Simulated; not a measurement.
# F6K4Si2Li2, a composed functional: a self-consistent calculation at fixed positions

Program: an electronic-structure code (development build), plane waves with its own PAW datasets. The cell is a known structure type with other elements put in, at an estimated volume. It was generated, and needn't be a real material.

## Input

Lengths are in Å, energies in eV and positions fractional. Keys for the starting density, mixing and convergence are left out.

```yaml
crystal:
  lattice:
    - [4.601036, 3.193574, 0.0]
    - [4.601036, -3.193574, 0.0]
    - [1.681046, 0.0, -7.539093]
  atoms:
    - { symbol: F, position: [0.9067, 0.5765, 0.9137] }
    - { symbol: F, position: [0.4235, 0.0933, 0.0863] }
    - { symbol: K, position: [0.0, 0.0, 0.0] }
    - { symbol: Si, position: [0.4888, 0.2146, 0.2167] }
    - { symbol: Si, position: [0.7854, 0.5112, 0.7833] }
    - { symbol: Li, position: [0.5423, 0.7355, 0.0305] }
    - { symbol: Li, position: [0.2645, 0.4577, 0.9695] }
    - { symbol: K, position: [0.4933, 0.1593, 0.6755] }
    - { symbol: K, position: [0.8407, 0.5067, 0.3245] }
    - { symbol: F, position: [0.5051, 0.6299, 0.7868] }
    - { symbol: F, position: [0.3701, 0.4949, 0.2132] }
    - { symbol: F, position: [0.6768, 0.0606, 0.3337] }
    - { symbol: F, position: [0.9394, 0.3232, 0.6663] }
    - { symbol: K, position: [0.1646, 0.8354, 0.5] }
kpoints:
  mp_grid: { grid: [4, 4, 3], shift: [0.0, 0.0, 0.0] }
magnetization:
  spin_polarized: false
scf:
  occupations: { method: methfessel_paxton, width: 0.0105 }
  lower_state_search: "off"
hamiltonian:
  pseudopotentials: { kind: paw }
  xc: { exchange: { slater: 0.46, b88: 0.54 }, correlation: pbesol }
total_charge: -1
basis:
  ecutwfc: 420
```

## Result

- Free energy: -12488.1959 eV per cell, -892.0140 eV per atom (its zero depends on the PAW datasets)
- Energy extrapolated to zero smearing: -12488.1959 eV per cell
- Valence electrons: 93
- k-points at the start of the run: 17
- Spin: not polarised

Electrons near each atom are the smooth valence density's integral over a sphere (radii in Å: F 0.96, K 1.40, Si 1.40, Li 1.40). The spheres may overlap, only waves up to 11 Å⁻¹ are summed, and the values aren't ionic charges.

| Atom | Electrons |
|---|---|
| F 1 | 6.92 |
| F 2 | 6.92 |
| K 3 | 8.03 |
| Si 4 | 9.75 |
| Si 5 | 9.75 |
| Li 6 | 3.24 |
| Li 7 | 3.24 |
| K 8 | 7.96 |
| K 9 | 7.96 |
| F 10 | 6.91 |
| F 11 | 6.91 |
| F 12 | 6.91 |
| F 13 | 6.91 |
| K 14 | 7.92 |

Long-wave Fourier components of the smooth valence density, as its integral over the cell times exp(-iG·r), in electrons:

| h k l | d, Å | Re | Im |
|---|---|---|---|
| 0 0 1 | 7.539 | 7.16 | 0.00 |
| 0 1 0 | 5.205 | -5.03 | -4.47 |
| 1 0 0 | 5.205 | -5.03 | 4.47 |
| 0 1 1 | 4.561 | -3.96 | -2.71 |
| 1 0 1 | 4.561 | -3.96 | 2.71 |
| 1 1 0 | 4.491 | -1.57 | 0.00 |
| 1 1 1 | 4.290 | 8.30 | 0.00 |
| 0 1 -1 | 4.051 | -0.66 | 6.88 |
| 1 0 -1 | 4.051 | -0.66 | -6.88 |
| 0 0 2 | 3.769 | -5.24 | 0.00 |
| 1 1 -1 | 3.535 | -17.5 | 0.00 |
| 1 1 2 | 3.257 | 5.28 | 0.00 |
| 0 1 2 | 3.254 | 2.84 | 0.42 |
| 1 0 2 | 3.254 | 2.84 | -0.42 |

This state isn't known to be the ground state.
